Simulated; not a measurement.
# Pd3S4Rb2, a composed functional: a self-consistent calculation at fixed positions

Program: an electronic-structure code (development build), plane waves with its own PAW datasets. The cell is a known structure type with other elements put in, at an estimated volume. It was generated, and needn't be a real material.

## Input

Lengths are in Å, energies in eV and positions fractional. Keys for the starting density, mixing and convergence are left out.

```yaml
crystal:
  lattice:
    - [-5.46334, 0.0, 3.214617]
    - [5.46334, 0.0, 3.214617]
    - [0.0, 6.841751, 3.214617]
  atoms:
    - { symbol: Pd, position: [0.0, 0.0, 0.0] }
    - { symbol: S, position: [0.719, 0.049, 0.232] }
    - { symbol: S, position: [0.281, 0.951, 0.768] }
    - { symbol: S, position: [0.951, 0.281, 0.768] }
    - { symbol: S, position: [0.049, 0.719, 0.232] }
    - { symbol: Pd, position: [0.0, 0.5, 0.0] }
    - { symbol: Pd, position: [0.5, 0.0, 0.0] }
    - { symbol: Rb, position: [0.658, 0.658, 0.684] }
    - { symbol: Rb, position: [0.342, 0.342, 0.316] }
kpoints:
  mp_grid: { grid: [2, 2, 2], shift: [0, 0, 0] }
magnetization:
  spin_polarized: false
scf:
  occupations: { method: fermi_dirac, width: 0.0392 }
hamiltonian:
  pseudopotentials: { kind: paw }
  xc: { exchange: pbe, correlation: pbe, exx: { coeff: 0.161 } }
basis:
  ecutwfc: 420
```

## Result

The hybrid ran on the mesh above. Its free energy and density were then corrected to a 4×4×3 mesh, by adding the change that a PBE run showed between the two meshes.

- Free energy: -31076.8644 eV per cell, -3452.9849 eV per atom (its zero depends on the PAW datasets)
- Valence electrons: 96
- k-points at the start of the run: 5
- Spin: not polarised

Electrons near each atom are the smooth valence density's integral over a sphere (radii in Å: Pd 1.40, S 1.32, Rb 1.40). The spheres may overlap, only waves up to 11 Å⁻¹ are summed, and the values aren't ionic charges.

| Atom | Electrons |
|---|---|
| Pd 1 | 17.39 |
| S 2 | 5.31 |
| S 3 | 5.31 |
| S 4 | 5.31 |
| S 5 | 5.31 |
| Pd 6 | 17.30 |
| Pd 7 | 17.30 |
| Rb 8 | 7.44 |
| Rb 9 | 7.44 |

Long-wave Fourier components of the smooth valence density, as the integral over the cell of the density times exp(-iG·r), in electrons:

| h k l | d, Å | Re | Im |
|---|---|---|---|
| 0 0 1 | 6.842 | 45.6 | 0.00 |
| 1 -1 0 | 5.463 | -11.3 | 0.00 |
| 0 1 0 | 5.136 | 15.1 | 0.00 |
| 0 1 1 | 5.136 | 15.1 | 0.00 |
| 1 0 0 | 5.136 | 15.1 | 0.00 |
| 1 0 1 | 5.136 | 15.1 | 0.00 |
| 1 -1 1 | 4.269 | -19.7 | 0.00 |
| 1 -1 -1 | 4.269 | -19.7 | 0.00 |
| 0 1 2 | 3.522 | 18.8 | 0.00 |
| 0 1 -1 | 3.522 | 18.8 | 0.00 |
| 1 0 2 | 3.522 | 18.8 | 0.00 |
| 1 0 -1 | 3.522 | 18.8 | 0.00 |
| 0 0 2 | 3.421 | 19.3 | 0.00 |
| 1 1 1 | 3.215 | 8.33 | 0.00 |

This state isn't known to be the ground state.
